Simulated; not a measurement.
# Sr2V2O5, a composed functional: a self-consistent calculation at fixed positions

Program: an electronic-structure code (development build), plane waves with its own PAW datasets. The cell is a crystal's, with a point defect. It was generated, and needn't be a real material.

## Input

Lengths are in Å, energies in eV and positions fractional. Keys for the starting density, mixing and convergence are left out.

```yaml
crystal:
  lattice:
    - [3.864246, 0.00186, -3.901969]
    - [-0.014827, 3.867699, -0.016687]
    - [3.845173, -0.031514, 3.882896]
  atoms:
    - { symbol: Sr, position: [0.070499, 0.006405, 0.996213] }
    - { symbol: Sr, position: [0.486534, 0.017909, 0.534743] }
    - { symbol: V, position: [0.999652, 0.490983, 0.470181] }
    - { symbol: V, position: [0.45706, 0.471594, 0.003223] }
    - { symbol: O, position: [0.499675, 0.021543, 0.025066] }
    - { symbol: O, position: [0.241756, 0.481143, 0.761655] }
    - { symbol: O, position: [0.706264, 0.447372, 0.263916] }
    - { symbol: O, position: [0.226278, 0.554677, 0.220903] }
    - { symbol: O, position: [0.698921, 0.52381, 0.787303] }
kpoints:
  mp_grid: { grid: [4, 5, 4], shift: [0.5, 0.0, 0.0] }
magnetization:
  spin_polarized: false
scf:
  occupations: { method: fermi_dirac }
  lower_state_search: "off"
hamiltonian:
  pseudopotentials: { kind: paw }
  xc: { exchange: r2scan, correlation: pbe }
basis:
  ecutwfc: 500
```

## Result

- Free energy: -15794.6870 eV per cell, -1754.9652 eV per atom (its zero depends on the PAW datasets)
- Energy extrapolated to zero smearing: -15794.5722 eV per cell
- Valence electrons: 76
- k-points at the start of the run: 40
- Spin: not polarised

Electrons near each atom are the smooth valence density's integral over a sphere (radii in Å: Sr 1.40, V 1.40, O 0.95). The spheres may overlap, only waves up to 11 Å⁻¹ are summed, and the values aren't ionic charges.

| Atom | Electrons |
|---|---|
| Sr 1 | 8.25 |
| Sr 2 | 8.09 |
| V 3 | 12.43 |
| V 4 | 14.56 |
| O 5 | 5.83 |
| O 6 | 5.86 |
| O 7 | 5.72 |
| O 8 | 5.90 |
| O 9 | 5.74 |

Long-wave Fourier components of the smooth valence density, as its integral over the cell times exp(-iG·r), in electrons:

| h k l | d, Å | Re | Im |
|---|---|---|---|
| 1 0 0 | 5.491 | -7.96 | -7.10 |
| 0 0 1 | 5.464 | 8.06 | -1.36 |
| 1 0 -1 | 3.892 | -13.1 | -2.60 |
| 0 1 0 | 3.868 | -21.7 | -3.66 |
| 1 0 1 | 3.855 | -12.2 | -7.91 |
| 0 1 -1 | 3.174 | 3.06 | -2.58 |
| 1 1 0 | 3.163 | -2.46 | 2.32 |
| 1 -1 0 | 3.161 | -4.90 | -2.44 |
| 0 1 1 | 3.140 | 2.64 | 0.97 |
| 1 1 -1 | 2.755 | 17.4 | 4.80 |
| 2 0 0 | 2.746 | 10.0 | -5.09 |
| 1 -1 1 | 2.741 | 17.9 | 4.93 |
| 0 0 2 | 2.732 | 10.7 | 1.49 |
| 1 -1 -1 | 2.732 | 19.5 | -6.23 |

This state isn't known to be the ground state.
